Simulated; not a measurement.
# Se8Cu4Sm4, PBE: a self-consistent calculation at fixed positions

Program: an electronic-structure code (development build), plane waves with its own PAW datasets. The cell is a known structure type with other elements put in, then strained and with its atoms displaced. It was generated, and needn't be a real material.

## Input

Lengths are in Å, energies in eV and positions fractional. Keys for the starting density, mixing and convergence are left out.

```yaml
crystal:
  lattice:
    - [6.738873, 0.10715, -0.14962]
    - [0.11893, 7.377715, -0.087905]
    - [-1.073578, -0.097786, 6.584758]
  atoms:
    - { symbol: Se, position: [0.132108, 0.411103, 0.274057] }
    - { symbol: Se, position: [0.923185, 0.906113, 0.203443] }
    - { symbol: Se, position: [0.910488, 0.584642, 0.706881] }
    - { symbol: Se, position: [0.108386, 0.113309, 0.828051] }
    - { symbol: Se, position: [0.563828, 0.24997, 0.999701] }
    - { symbol: Se, position: [0.429282, 0.795936, 0.519827] }
    - { symbol: Se, position: [0.438807, 0.746376, 0.055445] }
    - { symbol: Se, position: [0.586242, 0.197836, 0.488007] }
    - { symbol: Cu, position: [0.079976, 0.663589, 0.05093] }
    - { symbol: Cu, position: [0.894542, 0.177193, 0.438934] }
    - { symbol: Cu, position: [0.960299, 0.330173, 0.979805] }
    - { symbol: Cu, position: [0.083233, 0.828666, 0.539007] }
    - { symbol: Sm, position: [0.316235, 0.079503, 0.184508] }
    - { symbol: Sm, position: [0.70982, 0.509032, 0.271787] }
    - { symbol: Sm, position: [0.686425, 0.98212, 0.793508] }
    - { symbol: Sm, position: [0.290307, 0.446714, 0.663134] }
kpoints:
  mp_grid: { grid: [3, 3, 3], shift: [0.5, 0.5, 0.0] }
magnetization:
  spin_polarized: false
scf:
  occupations: { method: fermi_dirac }
  lower_state_search: "off"
hamiltonian:
  pseudopotentials: { kind: paw }
  xc: pbe
basis:
  ecutwfc: 420
```

## Result

- Free energy: -103227.9929 eV per cell, -6451.7496 eV per atom (its zero depends on the PAW datasets)
- Energy extrapolated to zero smearing: -103226.4698 eV per cell
- Valence electrons: 268
- k-points at the start of the run: 14
- Spin: not polarised

Electrons near each atom are the smooth valence density's integral over a sphere (radii in Å: Se 1.40, Cu 1.40, Sm 1.40). The spheres may overlap, only waves up to 11 Å⁻¹ are summed, and the values aren't ionic charges.

| Atom | Electrons |
|---|---|
| Se 1 | 15.44 |
| Se 2 | 15.20 |
| Se 3 | 15.14 |
| Se 4 | 15.34 |
| Se 5 | 15.33 |
| Se 6 | 15.16 |
| Se 7 | 15.15 |
| Se 8 | 15.47 |
| Cu 9 | 18.72 |
| Cu 10 | 18.64 |
| Cu 11 | 18.99 |
| Cu 12 | 18.53 |
| Sm 13 | 14.05 |
| Sm 14 | 13.80 |
| Sm 15 | 13.90 |
| Sm 16 | 13.76 |

Long-wave Fourier components of the smooth valence density, as its integral over the cell times exp(-iG·r), in electrons:

| h k l | d, Å | Re | Im |
|---|---|---|---|
| 0 1 0 | 7.373 | 4.45 | -11.2 |
| 1 0 0 | 6.625 | 38.4 | -5.99 |
| 0 0 1 | 6.558 | 5.28 | -12.6 |
| 1 0 -1 | 5.154 | 6.21 | -5.16 |
| 1 1 0 | 4.997 | 8.37 | 7.16 |
| 0 1 -1 | 4.958 | -9.34 | -8.60 |
| 1 -1 0 | 4.862 | -33.6 | 3.37 |
| 0 1 1 | 4.844 | -13.5 | -1.52 |
| 1 1 -1 | 4.306 | -13.9 | -0.43 |
| 1 0 1 | 4.287 | 5.52 | -5.52 |
| 1 -1 -1 | 4.147 | 4.73 | 0.22 |
| 1 1 1 | 3.710 | -30.4 | -16.1 |
| 1 -1 1 | 3.702 | -11.6 | -1.29 |
| 0 2 0 | 3.687 | -26.9 | -2.95 |

This state isn't known to be the ground state.
